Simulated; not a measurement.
# P8Pa6, r2SCAN: a self-consistent calculation at fixed positions

Program: an electronic-structure code (development build), plane waves with its own PAW datasets. The cell is strained, with displaced atoms. It was generated, and needn't be a real material.

## Input

Lengths are in Å, energies in eV and positions fractional. Keys for the starting density, mixing and convergence are left out.

```yaml
crystal:
  lattice:
    - [-4.182082, 4.128276, 4.166707]
    - [4.248559, -4.100243, 4.205151]
    - [4.205475, 4.123636, -4.138674]
  atoms:
    - { symbol: P, position: [0.173889, 0.144565, 0.144374] }
    - { symbol: P, position: [0.8206, 0.519319, 0.961777] }
    - { symbol: P, position: [0.487923, 0.016946, 0.335662] }
    - { symbol: P, position: [0.982982, 0.823521, 0.475088] }
    - { symbol: P, position: [0.33661, 0.483381, 0.01879] }
    - { symbol: P, position: [0.671603, 0.715013, 0.683078] }
    - { symbol: P, position: [0.008718, 0.344642, 0.494978] }
    - { symbol: P, position: [0.481438, 0.994133, 0.820098] }
    - { symbol: Pa, position: [0.268486, 0.648245, 0.406326] }
    - { symbol: Pa, position: [0.387984, 0.262136, 0.574464] }
    - { symbol: Pa, position: [0.800397, 0.915644, 0.179995] }
    - { symbol: Pa, position: [0.110373, 0.731319, 0.886226] }
    - { symbol: Pa, position: [0.602592, 0.374519, 0.233277] }
    - { symbol: Pa, position: [0.889254, 0.183188, 0.771394] }
kpoints:
  mp_grid: { grid: [3, 3, 3], shift: [0.0, 0.5, 0.0] }
magnetization:
  spin_polarized: false
scf:
  occupations: { method: fermi_dirac }
  lower_state_search: "off"
hamiltonian:
  pseudopotentials: { kind: paw }
  xc: r2scan
basis:
  ecutwfc: 500
```

## Result

- Free energy: -88034.0692 eV per cell, -6288.1478 eV per atom (its zero depends on the PAW datasets)
- Energy extrapolated to zero smearing: -88033.7715 eV per cell
- Valence electrons: 118
- k-points at the start of the run: 14
- Spin: not polarised

Electrons near each atom are the smooth valence density's integral over a sphere (radii in Å: P 1.39, Pa 1.40). The spheres may overlap, only waves up to 11 Å⁻¹ are summed, and the values aren't ionic charges.

| Atom | Electrons |
|---|---|
| P 1 | 4.96 |
| P 2 | 4.97 |
| P 3 | 4.91 |
| P 4 | 4.79 |
| P 5 | 4.84 |
| P 6 | 4.71 |
| P 7 | 4.85 |
| P 8 | 4.66 |
| Pa 9 | 9.74 |
| Pa 10 | 9.82 |
| Pa 11 | 9.78 |
| Pa 12 | 9.79 |
| Pa 13 | 9.76 |
| Pa 14 | 9.72 |

Long-wave Fourier components of the smooth valence density, as the integral over the cell of the density times exp(-iG·r), in electrons:

| h k l | d, Å | Re | Im |
|---|---|---|---|
| 0 1 0 | 5.995 | -1.07 | -2.37 |
| 0 0 1 | 5.921 | -2.62 | -3.10 |
| 1 0 -1 | 5.902 | 6.19 | -0.56 |
| 1 0 0 | 5.896 | 1.27 | -1.26 |
| 1 -1 0 | 5.888 | -0.24 | -2.02 |
| 0 1 -1 | 5.857 | -0.30 | 4.19 |
| 1 -1 -1 | 4.227 | 1.87 | 4.82 |
| 1 1 -1 | 4.186 | -4.15 | 1.83 |
| 1 -1 1 | 4.126 | -2.52 | -9.01 |
| 0 1 1 | 3.460 | 2.73 | 4.84 |
| 1 1 0 | 3.444 | 6.15 | 13.0 |
| 1 -2 0 | 3.439 | 3.46 | 11.3 |
| 0 2 -1 | 3.422 | -0.91 | 12.6 |
| 1 0 -2 | 3.416 | -4.06 | -21.7 |

This state isn't known to be the ground state.
